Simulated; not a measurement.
# Rb4Cu4, PBEsol: a self-consistent calculation at fixed positions

Program: an electronic-structure code (development build), plane waves with its own PAW datasets. The cell is a known structure type with other elements put in, at an estimated volume. It was generated, and needn't be a real material.

## Input

Lengths are in Å, energies in eV and positions fractional. Keys for the starting density, mixing and convergence are left out.

```yaml
crystal:
  lattice:
    - [5.662358, 0.0, 0.0]
    - [0.0, 4.616748, 0.0]
    - [0.0, 0.0, 8.584185]
  atoms:
    - { symbol: Rb, position: [0.25, 0.5, 0.18132] }
    - { symbol: Rb, position: [0.75, 0.5, 0.81868] }
    - { symbol: Cu, position: [0.25, 0.0, 0.41838] }
    - { symbol: Cu, position: [0.75, 0.0, 0.58162] }
    - { symbol: Rb, position: [0.25, 0.0, 0.75927] }
    - { symbol: Rb, position: [0.75, 0.0, 0.24073] }
    - { symbol: Cu, position: [0.0, 0.5, 0.5] }
    - { symbol: Cu, position: [0.5, 0.5, 0.5] }
kpoints:
  mp_grid: { grid: [3, 4, 2], shift: [0.5, 0.5, 0.0] }
magnetization:
  spin_polarized: false
scf:
  occupations: { method: fermi_dirac, width: 0.0814 }
  lower_state_search: "off"
hamiltonian:
  pseudopotentials: { kind: paw }
  xc: pbesol
basis:
  ecutwfc: 420
```

## Result

- Free energy: -39218.6027 eV per cell, -4902.3253 eV per atom (its zero depends on the PAW datasets)
- Energy extrapolated to zero smearing: -39218.5588 eV per cell
- Valence electrons: 112
- k-points at the start of the run: 8
- Spin: not polarised

Electrons near each atom are the smooth valence density's integral over a sphere (radii in Å: Rb 1.40, Cu 1.40). The spheres may overlap, only waves up to 11 Å⁻¹ are summed, and the values aren't ionic charges.

| Atom | Electrons |
|---|---|
| Rb 1 | 7.53 |
| Rb 2 | 7.53 |
| Cu 3 | 18.27 |
| Cu 4 | 18.27 |
| Rb 5 | 7.48 |
| Rb 6 | 7.48 |
| Cu 7 | 18.24 |
| Cu 8 | 18.24 |

Long-wave Fourier components of the smooth valence density, as its integral over the cell times exp(-iG·r), in electrons:

| h k l | d, Å | Re | Im |
|---|---|---|---|
| 0 0 1 | 8.584 | -61.3 | 0.00 |
| 1 0 1 | 4.727 | -15.6 | 0.00 |
| 1 0 -1 | 4.727 | 15.6 | 0.00 |
| 0 1 0 | 4.617 | 0.18 | 0.00 |
| 0 0 2 | 4.292 | 31.0 | 0.00 |
| 0 1 1 | 4.066 | 0.20 | 0.00 |
| 0 1 -1 | 4.066 | 0.20 | 0.00 |
| 1 0 2 | 3.421 | 20.1 | 0.00 |
| 1 0 -2 | 3.421 | -20.1 | 0.00 |
| 1 1 1 | 3.303 | 2.79 | 0.00 |
| 1 1 -1 | 3.303 | -2.79 | 0.00 |
| 1 -1 1 | 3.303 | 2.79 | 0.00 |
| 1 -1 -1 | 3.303 | -2.79 | 0.00 |
| 0 1 2 | 3.143 | -17.5 | 0.00 |

This state isn't known to be the ground state.
